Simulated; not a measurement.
# Nb2P2S2, r2SCAN: a self-consistent calculation at fixed positions

Program: an electronic-structure code (development build), plane waves with its own PAW datasets. The cell is disordered. It was generated, and needn't be a real material.

## Input

Lengths are in Å, energies in eV and positions fractional. Keys for the starting density, mixing and convergence are left out.

```yaml
crystal:
  lattice:
    - [4.02901, -1.261093, -0.129721]
    - [-0.092917, 5.688799, -0.210967]
    - [-0.133793, 0.015894, 4.749022]
  atoms:
    - { symbol: Nb, position: [0.364975, 0.006759, 0.156147] }
    - { symbol: Nb, position: [0.933134, 0.613392, 0.720071] }
    - { symbol: P, position: [0.972773, 0.335459, 0.267804] }
    - { symbol: P, position: [0.091341, 0.100391, 0.632727] }
    - { symbol: S, position: [0.746865, 0.725044, 0.22568] }
    - { symbol: S, position: [0.367735, 0.427105, 0.947814] }
kpoints:
  mp_grid: { grid: [5, 4, 4], shift: [0.0, 0.5, 0.5] }
magnetization:
  spin_polarized: false
scf:
  occupations: { method: fermi_dirac }
  lower_state_search: "off"
hamiltonian:
  pseudopotentials: { kind: paw }
  xc: r2scan
basis:
  ecutwfc: 500
```

## Result

- Free energy: -12456.6270 eV per cell, -2076.1045 eV per atom (its zero depends on the PAW datasets)
- Energy extrapolated to zero smearing: -12456.5583 eV per cell
- Valence electrons: 48
- k-points at the start of the run: 40
- Spin: not polarised

Electrons near each atom are the smooth valence density's integral over a sphere (radii in Å: Nb 1.40, P 1.39, S 1.32). The spheres may overlap, only waves up to 11 Å⁻¹ are summed, and the values aren't ionic charges.

| Atom | Electrons |
|---|---|
| Nb 1 | 11.18 |
| Nb 2 | 11.22 |
| P 3 | 4.73 |
| P 4 | 4.65 |
| S 5 | 5.58 |
| S 6 | 5.71 |

Long-wave Fourier components of the smooth valence density, as the integral over the cell of the density times exp(-iG·r), in electrons:

| h k l | d, Å | Re | Im |
|---|---|---|---|
| 0 1 0 | 5.400 | -1.21 | 3.58 |
| 0 0 1 | 4.736 | 5.62 | -2.20 |
| 1 0 0 | 4.001 | 4.76 | -3.02 |
| 1 -1 0 | 3.847 | -1.14 | -11.3 |
| 0 1 -1 | 3.660 | 4.35 | 9.67 |
| 0 1 1 | 3.468 | -1.18 | -10.9 |
| 1 0 -1 | 3.172 | -4.25 | -13.5 |
| 1 -1 -1 | 3.033 | -2.50 | -2.61 |
| 1 0 1 | 2.953 | -8.88 | 4.41 |
| 1 -1 1 | 2.942 | 1.96 | 0.11 |
| 1 1 0 | 2.818 | -11.8 | -3.62 |
| 0 2 0 | 2.700 | 5.81 | -5.43 |
| 1 -2 0 | 2.661 | -7.03 | -1.34 |
| 1 1 -1 | 2.511 | 4.91 | -0.78 |

This state isn't known to be the ground state.
